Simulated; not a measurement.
# Hg2I4, r2SCAN: a self-consistent calculation at fixed positions

Program: an electronic-structure code (development build), plane waves with its own PAW datasets. The cell matches entry 9015723 of the Crystallography Open Database, at 1.009 times its volume per atom.

## Input

Lengths are in Å, energies in eV and positions fractional. Keys for the starting density, mixing and convergence are left out.

```yaml
crystal:
  lattice:
    - [4.37277334, 0.0, 0.0]
    - [0.0, 4.37277334, 0.0]
    - [0.0, 0.0, 12.37314329]
  atoms:
    - { symbol: Hg, position: [0.25, 0.75, 0.25] }
    - { symbol: Hg, position: [0.75, 0.25, 0.75] }
    - { symbol: I, position: [0.25, 0.25, 0.3909] }
    - { symbol: I, position: [0.25, 0.25, 0.8909] }
    - { symbol: I, position: [0.75, 0.75, 0.6091] }
    - { symbol: I, position: [0.75, 0.75, 0.1091] }
kpoints:
  mp_grid: { grid: [4, 4, 2], shift: [0.0, 0.0, 0.5] }
magnetization:
  spin_polarized: false
scf:
  occupations: { method: fermi_dirac }
  lower_state_search: "off"
hamiltonian:
  pseudopotentials: { kind: paw }
  xc: r2scan
basis:
  ecutwfc: 500
```

## Result

- Free energy: -57769.8130 eV per cell, -9628.3022 eV per atom (its zero depends on the PAW datasets)
- Energy extrapolated to zero smearing: -57769.8130 eV per cell
- Valence electrons: 108
- k-points at the start of the run: 6
- Spin: not polarised

Electrons near each atom are the smooth valence density's integral over a sphere (radii in Å: Hg 1.40, I 1.40). The spheres may overlap, only waves up to 11 Å⁻¹ are summed, and the values aren't ionic charges.

| Atom | Electrons |
|---|---|
| Hg 1 | 18.56 |
| Hg 2 | 18.56 |
| I 3 | 15.08 |
| I 4 | 15.08 |
| I 5 | 15.08 |
| I 6 | 15.08 |

Long-wave Fourier components of the smooth valence density, as its integral over the cell times exp(-iG·r), in electrons:

| h k l | d, Å | Re | Im |
|---|---|---|---|
| 0 0 2 | 6.187 | -23.5 | 0.00 |
| 0 1 1 | 4.123 | 30.4 | 0.00 |
| 0 1 -1 | 4.123 | -30.4 | 0.00 |
| 1 0 1 | 4.123 | -30.4 | 0.00 |
| 1 0 -1 | 4.123 | 30.4 | 0.00 |
| 0 1 2 | 3.571 | 45.3 | 0.00 |
| 0 1 -2 | 3.571 | -45.3 | 0.00 |
| 1 0 2 | 3.571 | 45.3 | 0.00 |
| 1 0 -2 | 3.571 | -45.3 | 0.00 |
| 0 0 4 | 3.093 | -12.7 | 0.00 |
| 1 1 0 | 3.092 | -15.7 | 0.00 |
| 1 -1 0 | 3.092 | 15.7 | 0.00 |
| 0 1 3 | 3.000 | -25.1 | 0.00 |
| 0 1 -3 | 3.000 | 25.1 | 0.00 |

This state isn't known to be the ground state.
